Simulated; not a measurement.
# Mg2Pd2, PBE: a self-consistent calculation at fixed positions

Program: an electronic-structure code (development build), plane waves with its own PAW datasets. The cell is strained, with displaced atoms. It was generated, and needn't be a real material.

## Input

Lengths are in Å, energies in eV and positions fractional. Keys for the starting density, mixing and convergence are left out.

```yaml
crystal:
  lattice:
    - [3.106179, -0.089679, -3.099067]
    - [-0.031206, 3.191351, 0.058473]
    - [3.228598, 0.027266, 3.221485]
  atoms:
    - { symbol: Mg, position: [0.97045, 0.957616, 0.006477] }
    - { symbol: Mg, position: [0.484261, 0.988034, 0.478585] }
    - { symbol: Pd, position: [0.994482, 0.519308, 0.527378] }
    - { symbol: Pd, position: [0.505979, 0.454815, 0.087057] }
kpoints:
  mp_grid: { grid: [4, 6, 4], shift: [0.5, 0.5, 0.0] }
magnetization:
  spin_polarized: false
scf:
  occupations: { method: fermi_dirac }
  lower_state_search: "off"
hamiltonian:
  pseudopotentials: { kind: paw }
  xc: pbe
basis:
  ecutwfc: 420
```

## Result

- Free energy: -17795.4438 eV per cell, -4448.8609 eV per atom (its zero depends on the PAW datasets)
- Energy extrapolated to zero smearing: -17795.4173 eV per cell
- Valence electrons: 56
- k-points at the start of the run: 48
- Spin: not polarised

Electrons near each atom are the smooth valence density's integral over a sphere (radii in Å: Mg 1.40, Pd 1.40). The spheres may overlap, only waves up to 11 Å⁻¹ are summed, and the values aren't ionic charges.

| Atom | Electrons |
|---|---|
| Mg 1 | 9.23 |
| Mg 2 | 9.44 |
| Pd 3 | 17.34 |
| Pd 4 | 17.42 |

Long-wave Fourier components of the smooth valence density, as its integral over the cell times exp(-iG·r), in electrons:

| h k l | d, Å | Re | Im |
|---|---|---|---|
| 0 0 1 | 4.561 | -1.89 | -6.66 |
| 1 0 0 | 4.385 | -0.10 | 1.77 |
| 0 1 0 | 3.189 | -9.55 | 0.54 |
| 1 0 1 | 3.165 | -7.86 | 11.2 |
| 1 0 -1 | 3.157 | -8.10 | -7.07 |
| 1 -1 0 | 2.630 | -0.42 | -5.60 |
| 0 1 1 | 2.628 | -0.12 | -0.21 |
| 0 1 -1 | 2.599 | 3.04 | -4.64 |
| 1 1 0 | 2.531 | -0.81 | 5.03 |
| 1 -1 -1 | 2.287 | 29.4 | 3.91 |
| 0 0 2 | 2.280 | 24.5 | -9.68 |
| 1 -1 1 | 2.270 | 26.7 | -6.61 |
| 1 1 1 | 2.224 | 27.8 | -0.43 |
| 1 1 -1 | 2.203 | 25.7 | 9.84 |

This state isn't known to be the ground state.
